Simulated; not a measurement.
# S2Au2Na2, RPBE with spin-orbit coupling: a self-consistent calculation at fixed positions

Program: an electronic-structure code (development build), plane waves with its own PAW datasets. The cell is a known structure type with other elements put in, at an estimated volume. It was generated, and needn't be a real material.

## Input

Lengths are in Å, energies in eV and positions fractional. Keys for the starting density, mixing and convergence are left out.

```yaml
crystal:
  lattice:
    - [4.287801, 0.0, 0.0]
    - [-2.143901, 3.713347, 0.0]
    - [0.0, 0.0, 7.964401]
  atoms:
    - { symbol: S, position: [0.3333, 0.6667, 0.75] }
    - { symbol: S, position: [0.6666, 0.3333, 0.25] }
    - { symbol: Au, position: [0.3333, 0.6667, 0.25] }
    - { symbol: Au, position: [0.6666, 0.3333, 0.75] }
    - { symbol: Na, position: [0.0, 0.0, 0.0] }
    - { symbol: Na, position: [0.0, 0.0, 0.5] }
kpoints:
  mp_grid: { grid: [5, 5, 3], shift: [0.0, 0.0, 0.5] }
magnetization:
  noncollinear: true
  spin_orbit: true
scf:
  occupations: { method: fermi_dirac }
hamiltonian:
  pseudopotentials: { kind: paw_fr }
  xc: rpbe
basis:
  ecutwfc: 420
```

## Result

- Free energy: -31194.2853 eV per cell, -5199.0476 eV per atom (its zero depends on the PAW datasets)
- Energy extrapolated to zero smearing: -31194.2777 eV per cell
- Valence electrons: 68
- k-points at the start of the run: 18
- Spin: spinor wavefunctions, with every site's spin moment under 0.01 μB

Electrons near each atom are the smooth valence density's integral over a sphere (radii in Å: S 1.32, Au 1.40, Na 1.40). The spheres may overlap, only waves up to 11 Å⁻¹ are summed, and the values aren't ionic charges.

| Atom | Electrons |
|---|---|
| S 1 | 5.37 |
| S 2 | 5.37 |
| Au 3 | 17.90 |
| Au 4 | 17.90 |
| Na 5 | 8.22 |
| Na 6 | 8.22 |

Long-wave Fourier components of the smooth valence density, as the integral over the cell of the density times exp(-iG·r), in electrons:

| h k l | d, Å | Re | Im |
|---|---|---|---|
| 0 0 2 | 3.982 | -21.4 | 0.00 |
| 0 1 0 | 3.713 | -2.96 | 0.00 |
| 1 0 0 | 3.713 | -2.97 | -0.01 |
| 1 -1 0 | 3.713 | -2.97 | -0.01 |
| 0 1 1 | 3.365 | 16.8 | 0.00 |
| 0 1 -1 | 3.365 | -16.8 | 0.00 |
| 1 0 1 | 3.365 | -16.8 | -0.01 |
| 1 0 -1 | 3.365 | 16.8 | 0.01 |
| 1 -1 1 | 3.365 | 16.8 | 0.01 |
| 1 -1 -1 | 3.365 | -16.8 | -0.01 |
| 0 1 2 | 2.716 | 25.5 | 0.00 |
| 0 1 -2 | 2.716 | 25.5 | 0.00 |
| 1 0 2 | 2.716 | 25.5 | 0.00 |
| 1 0 -2 | 2.716 | 25.5 | 0.00 |

This state isn't known to be the ground state.
